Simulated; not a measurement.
# Ho2Si4Cr4, a composed functional: a self-consistent calculation at fixed positions

Program: an electronic-structure code (development build), plane waves with its own PAW datasets. The cell is a crystal's, with a point defect. It was generated, and needn't be a real material.

## Input

Lengths are in Å, energies in eV and positions fractional. Keys for the starting density, mixing and convergence are left out.

```yaml
crystal:
  lattice:
    - [-1.958824, 1.94643, 5.223696]
    - [3.927732, 0.006621, 0.001299]
    - [0.013243, 7.963176, -0.061579]
  atoms:
    - { symbol: Ho, position: [0.998396, 0.988717, 0.009339] }
    - { symbol: Ho, position: [0.982078, 0.013733, 0.493553] }
    - { symbol: Si, position: [0.764699, 0.411578, 0.30089] }
    - { symbol: Si, position: [0.736036, 0.361296, 0.817295] }
    - { symbol: Cr, position: [0.260153, 0.581072, 0.198702] }
    - { symbol: Si, position: [0.257218, 0.655736, 0.682502] }
    - { symbol: Cr, position: [0.492694, 0.265973, 0.622046] }
    - { symbol: Cr, position: [0.491784, 0.255001, 0.138411] }
    - { symbol: Si, position: [0.50384, 0.772583, 0.871644] }
    - { symbol: Cr, position: [0.53218, 0.765718, 0.367741] }
kpoints:
  mp_grid: { grid: [4, 5, 3], shift: [0.0, 0.5, 0.0] }
magnetization:
  spin_polarized: false
scf:
  occupations: { method: methfessel_paxton, width: 0.036 }
  lower_state_search: "off"
hamiltonian:
  pseudopotentials: { kind: paw }
  xc:
    exchange: { pbe: { weight: 1.0, kappa: 0.48, mu: 0.1517 } }
    correlation: lyp
basis:
  ecutwfc: 420
```

## Result

- Free energy: -38330.2195 eV per cell, -3833.0219 eV per atom (its zero depends on the PAW datasets)
- Energy extrapolated to zero smearing: -38330.2188 eV per cell
- Valence electrons: 114
- k-points at the start of the run: 31
- Spin: not polarised

Electrons near each atom are the smooth valence density's integral over a sphere (radii in Å: Ho 1.40, Si 1.40, Cr 1.40). The spheres may overlap, only waves up to 11 Å⁻¹ are summed, and the values aren't ionic charges.

| Atom | Electrons |
|---|---|
| Ho 1 | 19.01 |
| Ho 2 | 19.02 |
| Si 3 | 3.93 |
| Si 4 | 3.77 |
| Cr 5 | 13.87 |
| Si 6 | 3.74 |
| Cr 7 | 13.72 |
| Cr 8 | 13.88 |
| Si 9 | 3.71 |
| Cr 10 | 13.81 |

Long-wave Fourier components of the smooth valence density, as its integral over the cell times exp(-iG·r), in electrons:

| h k l | d, Å | Re | Im |
|---|---|---|---|
| 0 0 1 | 7.482 | -4.46 | -19.6 |
| 1 0 0 | 5.239 | -4.34 | -5.94 |
| 1 0 1 | 5.211 | -0.31 | 0.22 |
| 0 0 2 | 3.741 | 15.9 | -14.8 |
| 1 0 -1 | 3.733 | 13.2 | -11.4 |
| 1 0 2 | 3.703 | 20.1 | 17.8 |
| 0 1 0 | 3.679 | 17.6 | -4.81 |
| 1 -1 0 | 3.677 | 25.5 | 1.23 |
| 0 1 1 | 3.475 | 7.15 | 3.66 |
| 1 -1 1 | 3.465 | 11.4 | -5.55 |
| 1 -1 -1 | 3.157 | -15.2 | -7.22 |
| 0 1 -1 | 3.151 | -11.8 | -7.22 |
| 0 1 2 | 2.801 | 9.80 | 2.93 |
| 1 -1 2 | 2.791 | 8.08 | -3.38 |

This state isn't known to be the ground state.
